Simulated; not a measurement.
# Pd2S4K4, r2SCAN: a self-consistent calculation at fixed positions

Program: an electronic-structure code (development build), plane waves with its own PAW datasets. The cell is a known structure type with other elements put in, then strained and with its atoms displaced. It was generated, and needn't be a real material.

## Input

Lengths are in Å, energies in eV and positions fractional. Keys for the starting density, mixing and convergence are left out.

```yaml
crystal:
  lattice:
    - [-0.02671, -0.10501, 6.385221]
    - [7.192046, -0.030295, -0.029965]
    - [3.581766, 6.440462, -3.314965]
  atoms:
    - { symbol: Pd, position: [0.248573, 0.981154, 0.012603] }
    - { symbol: Pd, position: [0.770875, 0.984754, 0.001949] }
    - { symbol: S, position: [0.905448, 0.308269, 0.795015] }
    - { symbol: S, position: [0.119735, 0.708046, 0.207629] }
    - { symbol: S, position: [0.58655, 0.065972, 0.187577] }
    - { symbol: S, position: [0.414498, 0.886669, 0.823238] }
    - { symbol: K, position: [0.158215, 0.186017, 0.306717] }
    - { symbol: K, position: [0.814041, 0.838169, 0.695981] }
    - { symbol: K, position: [0.356046, 0.471528, 0.701395] }
    - { symbol: K, position: [0.662105, 0.526727, 0.285117] }
kpoints:
  mp_grid: { grid: [3, 3, 3], shift: [0.0, 0.5, 0.5] }
magnetization:
  spin_polarized: false
scf:
  occupations: { method: fermi_dirac }
  lower_state_search: "off"
hamiltonian:
  pseudopotentials: { kind: paw }
  xc: r2scan
basis:
  ecutwfc: 500
```

## Result

- Free energy: -23772.4363 eV per cell, -2377.2436 eV per atom (its zero depends on the PAW datasets)
- Energy extrapolated to zero smearing: -23772.2859 eV per cell
- Valence electrons: 96
- k-points at the start of the run: 14
- Spin: not polarised

Electrons near each atom are the smooth valence density's integral over a sphere (radii in Å: Pd 1.40, S 1.32, K 1.40). The spheres may overlap, only waves up to 11 Å⁻¹ are summed, and the values aren't ionic charges.

| Atom | Electrons |
|---|---|
| Pd 1 | 17.37 |
| Pd 2 | 17.27 |
| S 3 | 5.21 |
| S 4 | 5.37 |
| S 5 | 5.34 |
| S 6 | 5.29 |
| K 7 | 7.81 |
| K 8 | 7.83 |
| K 9 | 7.82 |
| K 10 | 7.83 |

Long-wave Fourier components of the smooth valence density, as the integral over the cell of the density times exp(-iG·r), in electrons:

| h k l | d, Å | Re | Im |
|---|---|---|---|
| 0 0 1 | 6.400 | 30.4 | -1.68 |
| 0 1 0 | 6.293 | 29.5 | 4.31 |
| 0 1 1 | 6.247 | 30.8 | 2.83 |
| 1 0 -1 | 5.789 | 3.55 | 0.99 |
| 1 0 0 | 5.637 | -0.05 | 0.41 |
| 1 -1 -1 | 4.794 | 4.04 | -1.38 |
| 1 1 0 | 4.753 | -0.43 | -1.26 |
| 1 1 -1 | 3.873 | 10.7 | -0.94 |
| 1 -1 -2 | 3.873 | -4.71 | -0.68 |
| 1 -1 0 | 3.802 | 8.49 | 2.51 |
| 1 1 1 | 3.761 | -5.67 | -0.36 |
| 0 1 -1 | 3.684 | 33.7 | 4.84 |
| 0 1 2 | 3.656 | 36.1 | 0.08 |
| 1 0 -2 | 3.603 | 2.20 | -2.25 |

This state isn't known to be the ground state.
